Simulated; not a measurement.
# Fe2Cl4, r2SCAN: a self-consistent calculation at fixed positions

Program: an electronic-structure code (development build), plane waves with its own PAW datasets. The cell is a known structure type with other elements put in, at an estimated volume. It was generated, and needn't be a real material.

## Input

Lengths are in Å, energies in eV and positions fractional. Keys for the starting density, mixing and convergence are left out.

```yaml
crystal:
  lattice:
    - [5.86127365, 0.0, 0.0]
    - [0.0, 5.86127365, 0.0]
    - [0.0, 0.0, 3.85291806]
  atoms:
    - { symbol: Fe, position: [0.0, 0.0, 0.0], spin: 4.0 }
    - { symbol: Fe, position: [0.5, 0.5, 0.5], spin: -4.0 }
    - { symbol: Cl, position: [0.304, 0.304, 0.0] }
    - { symbol: Cl, position: [0.696, 0.696, 0.0] }
    - { symbol: Cl, position: [0.804, 0.196, 0.5] }
    - { symbol: Cl, position: [0.196, 0.804, 0.5] }
kpoints:
  mp_grid: { grid: [3, 3, 5], shift: [0.0, 0.0, 0.0] }
magnetization:
  spin_polarized: true
scf:
  occupations: { method: fermi_dirac, width: 0.0155 }
hamiltonian:
  pseudopotentials: { kind: paw }
  xc: r2scan
basis:
  ecutwfc: 500
```

## Result

- Free energy: -13312.2728 eV per cell, -2218.7121 eV per atom (its zero depends on the PAW datasets)
- Energy extrapolated to zero smearing: -13312.2728 eV per cell
- Valence electrons: 60
- k-points at the start of the run: 12
- Spin: collinear
- Total spin moment of the cell: about 0.0 μB

Electrons near each atom are the smooth valence density's integral over a sphere (radii in Å: Fe 1.40, Cl 1.28). The spheres may overlap, only waves up to 11 Å⁻¹ are summed, and the values aren't ionic charges. The spin moments are the program's own, from other spheres that don't overlap.

| Atom | Electrons | Spin moment, μB |
|---|---|---|
| Fe 1 | 14.93 | 3.56 |
| Fe 2 | 14.93 | -3.56 |
| Cl 3 | 6.26 | -0.02 |
| Cl 4 | 6.26 | -0.02 |
| Cl 5 | 6.26 | 0.02 |
| Cl 6 | 6.26 | 0.02 |

Long-wave Fourier components of the smooth valence density, as the integral over the cell of the density times exp(-iG·r), in electrons:

| h k l | d, Å | Re | Im |
|---|---|---|---|
| 1 1 0 | 4.144 | 27.9 | 0.00 |
| 1 -1 0 | 4.144 | 27.9 | 0.00 |
| 0 1 1 | 3.220 | 18.2 | 0.00 |
| 0 1 -1 | 3.220 | 18.2 | 0.00 |
| 1 0 1 | 3.220 | 18.2 | 0.00 |
| 1 0 -1 | 3.220 | 18.2 | 0.00 |
| 0 2 0 | 2.931 | 11.8 | 0.00 |
| 2 0 0 | 2.931 | 11.8 | 0.00 |
| 1 1 1 | 2.822 | -11.3 | 0.00 |
| 1 1 -1 | 2.822 | -11.3 | 0.00 |
| 1 -1 1 | 2.822 | 11.3 | 0.00 |
| 1 -1 -1 | 2.822 | 11.3 | 0.00 |
| 1 2 0 | 2.621 | 6.83 | 0.00 |
| 1 -2 0 | 2.621 | -6.83 | 0.00 |

This state isn't known to be the ground state.
